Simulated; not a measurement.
# Sn2Mg2Si4, a composed functional: a self-consistent calculation at fixed positions

Program: an electronic-structure code (development build), plane waves with its own PAW datasets. The cell is a known structure type with other elements put in, at an estimated volume. It was generated, and needn't be a real material.

## Input

Lengths are in Å, energies in eV and positions fractional. Keys for the starting density, mixing and convergence are left out.

```yaml
crystal:
  lattice:
    - [4.142287, 0.0, 0.0]
    - [2.071143, -8.615388, 0.0]
    - [0.0, 0.0, -4.063135]
  atoms:
    - { symbol: Sn, position: [0.1028, 0.7944, 0.75] }
    - { symbol: Sn, position: [0.8972, 0.2056, 0.25] }
    - { symbol: Mg, position: [0.7527, 0.4946, 0.75] }
    - { symbol: Mg, position: [0.2473, 0.5054, 0.25] }
    - { symbol: Si, position: [0.4614, 0.0772, 0.75] }
    - { symbol: Si, position: [0.5386, 0.9228, 0.25] }
    - { symbol: Si, position: [0.3232, 0.3536, 0.75] }
    - { symbol: Si, position: [0.6768, 0.6464, 0.25] }
kpoints:
  mp_grid: { grid: [5, 2, 5], shift: [0.5, 0.5, 0.5] }
magnetization:
  spin_polarized: false
scf:
  occupations: { method: fermi_dirac, width: 0.0784 }
  lower_state_search: "off"
hamiltonian:
  pseudopotentials: { kind: paw }
  xc:
    exchange: { pbe: { weight: 1.0, kappa: 0.975, mu: 0.2741 } }
    correlation: pbe
basis:
  ecutwfc: 420
```

## Result

- Free energy: -18591.0528 eV per cell, -2323.8816 eV per atom (its zero depends on the PAW datasets)
- Energy extrapolated to zero smearing: -18591.0156 eV per cell
- Valence electrons: 64
- k-points at the start of the run: 15
- Spin: not polarised

Electrons near each atom are the smooth valence density's integral over a sphere (radii in Å: Sn 1.40, Mg 1.40, Si 1.40). The spheres may overlap, only waves up to 11 Å⁻¹ are summed, and the values aren't ionic charges.

| Atom | Electrons |
|---|---|
| Sn 1 | 12.14 |
| Sn 2 | 12.14 |
| Mg 3 | 9.57 |
| Mg 4 | 9.57 |
| Si 5 | 3.38 |
| Si 6 | 3.38 |
| Si 7 | 3.63 |
| Si 8 | 3.63 |

Long-wave Fourier components of the smooth valence density, as its integral over the cell times exp(-iG·r), in electrons:

| h k l | d, Å | Re | Im |
|---|---|---|---|
| 0 1 0 | 8.615 | -9.91 | 0.00 |
| 0 2 0 | 4.308 | 0.09 | 0.00 |
| 1 0 0 | 4.027 | 10.7 | 0.00 |
| 1 1 0 | 4.027 | 10.7 | 0.00 |
| 0 1 1 | 3.675 | -13.3 | 0.00 |
| 0 1 -1 | 3.675 | 13.3 | 0.00 |
| 1 -1 0 | 3.360 | -6.32 | 0.00 |
| 1 2 0 | 3.360 | -6.30 | 0.00 |
| 0 2 1 | 2.956 | -9.90 | 0.00 |
| 0 2 -1 | 2.956 | 9.90 | 0.00 |
| 0 3 0 | 2.872 | -23.4 | 0.00 |
| 1 0 1 | 2.860 | -2.35 | 0.00 |
| 1 0 -1 | 2.860 | 2.35 | 0.00 |
| 1 1 1 | 2.860 | 2.34 | 0.00 |

This state isn't known to be the ground state.
